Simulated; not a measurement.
# Lu2P2O8, PBE: a self-consistent calculation at fixed positions

Program: an electronic-structure code (development build), plane waves with its own PAW datasets. The cell is disordered. It was generated, and needn't be a real material.

## Input

Lengths are in Å, energies in eV and positions fractional. Keys for the starting density, mixing and convergence are left out.

```yaml
crystal:
  lattice:
    - [5.280084, -0.280532, 0.181053]
    - [0.567184, 5.533172, 0.172415]
    - [-0.357953, 0.609767, 5.023844]
  atoms:
    - { symbol: Lu, position: [0.384224, 0.918765, 0.524148] }
    - { symbol: Lu, position: [0.487805, 0.473765, 0.130506] }
    - { symbol: P, position: [0.968961, 0.19892, 0.220946] }
    - { symbol: P, position: [0.65429, 0.998557, 0.00899] }
    - { symbol: O, position: [0.844324, 0.05014, 0.622657] }
    - { symbol: O, position: [0.064932, 0.589681, 0.419891] }
    - { symbol: O, position: [0.849164, 0.855836, 0.366526] }
    - { symbol: O, position: [0.270471, 0.407593, 0.673623] }
    - { symbol: O, position: [0.034753, 0.467222, 0.906513] }
    - { symbol: O, position: [0.830559, 0.37582, 0.525629] }
    - { symbol: O, position: [0.7592, 0.614518, 0.721797] }
    - { symbol: O, position: [0.002864, 0.797287, 0.844798] }
kpoints:
  mp_grid: { grid: [4, 4, 4], shift: [0.0, 0.5, 0.5] }
magnetization:
  spin_polarized: false
scf:
  occupations: { method: fermi_dirac }
  lower_state_search: "off"
hamiltonian:
  pseudopotentials: { kind: paw }
  xc: pbe
basis:
  ecutwfc: 420
```

## Result

- Free energy: -35490.8624 eV per cell, -2957.5719 eV per atom (its zero depends on the PAW datasets)
- Energy extrapolated to zero smearing: -35490.7464 eV per cell
- Valence electrons: 108
- k-points at the start of the run: 32
- Spin: not polarised

Electrons near each atom are the smooth valence density's integral over a sphere (radii in Å: Lu 1.40, P 1.39, O 0.95). The spheres may overlap, only waves up to 11 Å⁻¹ are summed, and the values aren't ionic charges.

| Atom | Electrons |
|---|---|
| Lu 1 | 22.67 |
| Lu 2 | 22.68 |
| P 3 | 4.62 |
| P 4 | 4.51 |
| O 5 | 5.47 |
| O 6 | 5.40 |
| O 7 | 5.50 |
| O 8 | 5.39 |
| O 9 | 5.44 |
| O 10 | 5.43 |
| O 11 | 5.43 |
| O 12 | 5.39 |

Long-wave Fourier components of the smooth valence density, as its integral over the cell times exp(-iG·r), in electrons:

| h k l | d, Å | Re | Im |
|---|---|---|---|
| 0 1 0 | 5.499 | -10.0 | 9.96 |
| 1 0 0 | 5.277 | -12.1 | -2.20 |
| 0 0 1 | 5.015 | -15.7 | -0.37 |
| 0 1 1 | 4.007 | -30.8 | -0.78 |
| 1 1 0 | 3.920 | 4.30 | -1.01 |
| 1 0 -1 | 3.731 | -3.13 | -7.61 |
| 1 -1 0 | 3.704 | -0.88 | -1.43 |
| 1 0 1 | 3.547 | -2.88 | 19.4 |
| 0 1 -1 | 3.463 | -20.8 | -18.2 |
| 1 1 1 | 3.193 | 18.3 | 2.42 |
| 1 -1 -1 | 3.190 | 26.5 | 13.8 |
| 1 1 -1 | 2.994 | 10.0 | 32.2 |
| 1 -1 1 | 2.806 | 26.7 | -10.6 |
| 0 2 0 | 2.749 | 30.6 | 23.9 |

This state isn't known to be the ground state.
